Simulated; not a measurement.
# Zn8Yb4, PBE: a self-consistent calculation at fixed positions

Program: an electronic-structure code (development build), plane waves with its own PAW datasets. The cell is a known structure type with other elements put in, at an estimated volume. It was generated, and needn't be a real material.

## Input

Lengths are in Å, energies in eV and positions fractional. Keys for the starting density, mixing and convergence are left out.

```yaml
crystal:
  lattice:
    - [6.148361, 0.0, 0.0]
    - [-3.074181, 5.324638, 0.0]
    - [0.0, 0.0, 9.961671]
  atoms:
    - { symbol: Zn, position: [0.8304, 0.6608, 0.25] }
    - { symbol: Zn, position: [0.1696, 0.8304, 0.75] }
    - { symbol: Zn, position: [0.3392, 0.1696, 0.25] }
    - { symbol: Zn, position: [0.1696, 0.3392, 0.75] }
    - { symbol: Zn, position: [0.8304, 0.1696, 0.25] }
    - { symbol: Zn, position: [0.6608, 0.8304, 0.75] }
    - { symbol: Yb, position: [0.3333, 0.6667, 0.06146] }
    - { symbol: Yb, position: [0.6666, 0.3333, 0.56146] }
    - { symbol: Yb, position: [0.3333, 0.6667, 0.43854] }
    - { symbol: Yb, position: [0.6667, 0.3334, 0.93854] }
    - { symbol: Zn, position: [0.0, 0.0, 0.0] }
    - { symbol: Zn, position: [0.0, 0.0, 0.5] }
kpoints:
  mp_grid: { grid: [4, 4, 2], shift: [0.0, 0.0, 0.5] }
magnetization:
  spin_polarized: false
scf:
  occupations: { method: cold, width: 0.0157 }
  lower_state_search: "off"
hamiltonian:
  pseudopotentials: { kind: paw }
  xc: pbe
basis:
  ecutwfc: 420
```

## Result

- Free energy: -81732.9007 eV per cell, -6811.0751 eV per atom (its zero depends on the PAW datasets)
- Energy extrapolated to zero smearing: -81732.9005 eV per cell
- Valence electrons: 192
- k-points at the start of the run: 10
- Spin: not polarised

Electrons near each atom are the smooth valence density's integral over a sphere (radii in Å: Zn 1.40, Yb 1.40). The spheres may overlap, only waves up to 11 Å⁻¹ are summed, and the values aren't ionic charges.

| Atom | Electrons |
|---|---|
| Zn 1 | 10.97 |
| Zn 2 | 10.97 |
| Zn 3 | 10.97 |
| Zn 4 | 10.97 |
| Zn 5 | 10.97 |
| Zn 6 | 10.97 |
| Yb 7 | 21.94 |
| Yb 8 | 21.94 |
| Yb 9 | 21.94 |
| Yb 10 | 21.94 |
| Zn 11 | 10.97 |
| Zn 12 | 10.97 |

Long-wave Fourier components of the smooth valence density, as the integral over the cell of the density times exp(-iG·r), in electrons:

| h k l | d, Å | Re | Im |
|---|---|---|---|
| 0 1 0 | 5.325 | -11.1 | 0.01 |
| 1 0 0 | 5.325 | -11.1 | -0.01 |
| 1 -1 0 | 5.325 | -11.1 | -0.01 |
| 0 0 2 | 4.981 | 16.8 | 0.00 |
| 0 1 1 | 4.696 | 7.64 | 0.00 |
| 0 1 -1 | 4.696 | -7.66 | 0.01 |
| 1 0 1 | 4.696 | -7.64 | 0.00 |
| 1 0 -1 | 4.696 | 7.66 | 0.01 |
| 1 -1 1 | 4.696 | 7.65 | 0.01 |
| 1 -1 -1 | 4.696 | -7.65 | -0.01 |
| 0 1 2 | 3.638 | -15.4 | 0.00 |
| 0 1 -2 | 3.638 | -15.4 | 0.01 |
| 1 0 2 | 3.638 | -15.4 | 0.00 |
| 1 0 -2 | 3.638 | -15.4 | -0.01 |

This state isn't known to be the ground state.
